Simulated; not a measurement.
# F6ErCs2Na, PBE: a self-consistent calculation at fixed positions

Program: an electronic-structure code (development build), plane waves with its own PAW datasets. The cell is a known structure type with other elements put in, at an estimated volume. It was generated, and needn't be a real material.

## Input

Lengths are in Å, energies in eV and positions fractional. Keys for the starting density, mixing and convergence are left out.

```yaml
crystal:
  lattice:
    - [0.0, 4.482415, 4.482415]
    - [4.482415, 0.0, 4.482415]
    - [4.482415, 4.482415, 0.0]
  atoms:
    - { symbol: F, position: [0.75, 0.25, 0.25] }
    - { symbol: F, position: [0.25, 0.75, 0.25] }
    - { symbol: F, position: [0.25, 0.75, 0.75] }
    - { symbol: F, position: [0.75, 0.25, 0.75] }
    - { symbol: F, position: [0.25, 0.25, 0.75] }
    - { symbol: F, position: [0.75, 0.75, 0.25] }
    - { symbol: Er, position: [0.0, 0.0, 0.0] }
    - { symbol: Cs, position: [0.25, 0.25, 0.25] }
    - { symbol: Cs, position: [0.75, 0.75, 0.75] }
    - { symbol: Na, position: [0.5, 0.5, 0.5] }
kpoints:
  mp_grid: { grid: [4, 4, 4], shift: [0.0, 0.0, 0.0] }
magnetization:
  spin_polarized: false
scf:
  occupations: { method: fermi_dirac }
  lower_state_search: "off"
hamiltonian:
  pseudopotentials: { kind: paw }
  xc: pbe
basis:
  ecutwfc: 420
```

## Result

- Free energy: -29778.8114 eV per cell, -2977.8811 eV per atom (its zero depends on the PAW datasets)
- Energy extrapolated to zero smearing: -29778.4608 eV per cell
- Valence electrons: 91
- k-points at the start of the run: 8
- Spin: not polarised

Electrons near each atom are the smooth valence density's integral over a sphere (radii in Å: F 0.96, Er 1.40, Cs 1.40, Na 1.40). The spheres may overlap, only waves up to 11 Å⁻¹ are summed, and the values aren't ionic charges.

| Atom | Electrons |
|---|---|
| F 1 | 6.70 |
| F 2 | 6.70 |
| F 3 | 6.70 |
| F 4 | 6.70 |
| F 5 | 6.70 |
| F 6 | 6.70 |
| Er 7 | 19.94 |
| Cs 8 | 6.71 |
| Cs 9 | 6.71 |
| Na 10 | 8.53 |

Long-wave Fourier components of the smooth valence density, as its integral over the cell times exp(-iG·r), in electrons:

| h k l | d, Å | Re | Im |
|---|---|---|---|
| 0 0 1 | 5.176 | 10.5 | 0.00 |
| 0 1 0 | 5.176 | 10.5 | 0.00 |
| 1 0 0 | 5.176 | 10.5 | 0.00 |
| 1 1 1 | 5.176 | 10.5 | 0.00 |
| 0 1 1 | 4.482 | 27.3 | 0.00 |
| 1 0 1 | 4.482 | 27.3 | 0.00 |
| 1 1 0 | 4.482 | 27.3 | 0.00 |
| 0 1 -1 | 3.170 | 17.0 | 0.00 |
| 1 0 -1 | 3.170 | 17.0 | 0.00 |
| 1 1 2 | 3.170 | 17.0 | 0.00 |
| 1 2 1 | 3.170 | 17.0 | 0.00 |
| 1 -1 0 | 3.170 | 17.0 | 0.00 |
| 2 1 1 | 3.170 | 17.0 | 0.00 |
| 0 1 2 | 2.703 | 7.09 | 0.00 |

This state isn't known to be the ground state.
